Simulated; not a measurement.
# ZrPrS2, r2SCAN with spin-orbit coupling: a self-consistent calculation at fixed positions

Program: an electronic-structure code (development build), plane waves with its own PAW datasets. The cell is a known structure type with other elements put in, then strained and with its atoms displaced. It was generated, and needn't be a real material.

## Input

Lengths are in Å, energies in eV and positions fractional. Keys for the starting density, mixing and convergence are left out.

```yaml
crystal:
  lattice:
    - [1.754267, 3.03624, -0.02725]
    - [-1.861588, 3.098202, -0.106959]
    - [0.148921, -0.144768, 6.575548]
  atoms:
    - { symbol: Zr, position: [0.029531, 0.997581, 0.984631] }
    - { symbol: Pr, position: [0.019081, 0.012179, 0.508067], spin: 2, spin_axis: [0.50026, 0.86584, -0.00777] }
    - { symbol: S, position: [0.36012, 0.32676, 0.237258] }
    - { symbol: S, position: [0.682884, 0.664542, 0.756666] }
kpoints:
  mp_grid: { grid: [6, 6, 3], shift: [0.5, 0.0, 0.0] }
magnetization:
  noncollinear: true
  spin_orbit: true
scf:
  occupations: { method: fermi_dirac }
hamiltonian:
  pseudopotentials: { kind: paw_fr }
  xc: r2scan
basis:
  ecutwfc: 500
```

## Result

- Free energy: -12940.9876 eV per cell, -3235.2469 eV per atom (its zero depends on the PAW datasets)
- Energy extrapolated to zero smearing: -12940.9155 eV per cell
- Valence electrons: 37
- k-points at the start of the run: 108
- Spin: spinor wavefunctions
- Total spin moment of the cell: about (1.3, 2.3, 0.0) μB

Electrons near each atom are the smooth valence density's integral over a sphere (radii in Å: Zr 1.40, Pr 1.40, S 1.32). The spheres may overlap, only waves up to 11 Å⁻¹ are summed, and the values aren't ionic charges. The spin moments are the program's own, under a smooth weight round each atom that overlaps its neighbours', so an atom can show some of a neighbour's spin and they needn't add up to the total.

| Atom | Electrons | Spin moment (x, y, z), μB |
|---|---|---|
| Zr 1 | 10.23 | 0.04, 0.07, 0.00 |
| Pr 2 | 10.83 | 1.01, 1.75, -0.02 |
| S 3 | 5.67 | 0.01, 0.02, 0.00 |
| S 4 | 5.84 | 0.02, 0.04, 0.00 |

Long-wave Fourier components of the smooth valence density, as its integral over the cell times exp(-iG·r), in electrons:

| h k l | d, Å | Re | Im |
|---|---|---|---|
| 0 0 1 | 6.566 | -0.01 | 1.53 |
| 0 0 2 | 3.283 | 6.59 | 0.36 |
| 0 1 0 | 3.158 | 9.60 | -0.44 |
| 1 0 0 | 3.067 | 8.95 | -1.42 |
| 1 1 0 | 3.064 | 9.13 | -1.92 |
| 0 1 -1 | 2.915 | 4.61 | -0.31 |
| 1 1 -1 | 2.823 | -4.14 | -0.19 |
| 1 0 1 | 2.796 | -3.72 | 0.89 |
| 0 1 1 | 2.781 | -3.84 | 1.08 |
| 1 0 -1 | 2.763 | 3.85 | -1.75 |
| 1 1 1 | 2.732 | 4.27 | 0.51 |
| 0 1 -2 | 2.347 | 9.58 | -0.69 |
| 1 1 -2 | 2.289 | 8.28 | -1.90 |
| 1 0 2 | 2.259 | 8.36 | -0.83 |

This state isn't known to be the ground state. An open f shell has many self-consistent states, and a run often ends in a higher one.
